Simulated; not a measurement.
# S6Sn2Cu4, r2SCAN: a self-consistent calculation at fixed positions

Program: an electronic-structure code (development build), plane waves with its own PAW datasets. The cell is a known structure type with other elements put in, at an estimated volume. It was generated, and needn't be a real material.

## Input

Lengths are in Å, energies in eV and positions fractional. Keys for the starting density, mixing and convergence are left out.

```yaml
crystal:
  lattice:
    - [3.342591, 5.780951, 0.0]
    - [3.342591, -5.780951, 0.0]
    - [2.190585, 0.0, -6.294051]
  atoms:
    - { symbol: S, position: [0.762, 0.244, 0.014] }
    - { symbol: S, position: [0.244, 0.762, 0.514] }
    - { symbol: Sn, position: [0.454, 0.272, 0.893] }
    - { symbol: Sn, position: [0.272, 0.454, 0.393] }
    - { symbol: S, position: [0.052, 0.896, 0.015] }
    - { symbol: S, position: [0.896, 0.052, 0.515] }
    - { symbol: Cu, position: [0.788, 0.952, 0.884] }
    - { symbol: Cu, position: [0.952, 0.788, 0.384] }
    - { symbol: Cu, position: [0.628, 0.114, 0.384] }
    - { symbol: Cu, position: [0.114, 0.628, 0.884] }
    - { symbol: S, position: [0.409, 0.591, 0.0] }
    - { symbol: S, position: [0.591, 0.409, 0.5] }
kpoints:
  mp_grid: { grid: [3, 3, 3], shift: [0.5, 0.5, 0.0] }
magnetization:
  spin_polarized: false
scf:
  occupations: { method: methfessel_paxton, width: 0.0825 }
  lower_state_search: "off"
hamiltonian:
  pseudopotentials: { kind: paw }
  xc: r2scan
basis:
  ecutwfc: 500
```

## Result

- Free energy: -44042.0890 eV per cell, -3670.1741 eV per atom (its zero depends on the PAW datasets)
- Energy extrapolated to zero smearing: -44042.0890 eV per cell
- Valence electrons: 140
- k-points at the start of the run: 10
- Spin: not polarised

Electrons near each atom are the smooth valence density's integral over a sphere (radii in Å: S 1.32, Sn 1.40, Cu 1.40). The spheres may overlap, only waves up to 11 Å⁻¹ are summed, and the values aren't ionic charges.

| Atom | Electrons |
|---|---|
| S 1 | 5.45 |
| S 2 | 5.45 |
| Sn 3 | 12.30 |
| Sn 4 | 12.30 |
| S 5 | 5.47 |
| S 6 | 5.47 |
| Cu 7 | 18.75 |
| Cu 8 | 18.75 |
| Cu 9 | 18.71 |
| Cu 10 | 18.71 |
| S 11 | 5.44 |
| S 12 | 5.44 |

Long-wave Fourier components of the smooth valence density, as its integral over the cell times exp(-iG·r), in electrons:

| h k l | d, Å | Re | Im |
|---|---|---|---|
| 1 -1 0 | 5.781 | -7.54 | 0.00 |
| 0 1 0 | 5.541 | 10.2 | 9.94 |
| 1 0 0 | 5.541 | 10.2 | 9.94 |
| 0 1 1 | 4.923 | -6.64 | 0.29 |
| 1 0 1 | 4.923 | 6.64 | -0.29 |
| 1 -1 1 | 4.258 | -5.86 | 5.85 |
| 1 -1 -1 | 4.258 | 5.86 | 5.85 |
| 0 1 -1 | 3.667 | 0.34 | 5.98 |
| 1 0 -1 | 3.667 | -0.34 | -5.98 |
| 1 -2 0 | 3.289 | -0.13 | 0.35 |
| 2 -1 0 | 3.289 | -0.13 | -0.35 |
| 1 1 0 | 3.157 | 10.9 | 77.8 |
| 0 1 2 | 3.155 | -8.77 | 9.22 |
| 1 0 2 | 3.155 | -8.77 | 9.22 |

This state isn't known to be the ground state.
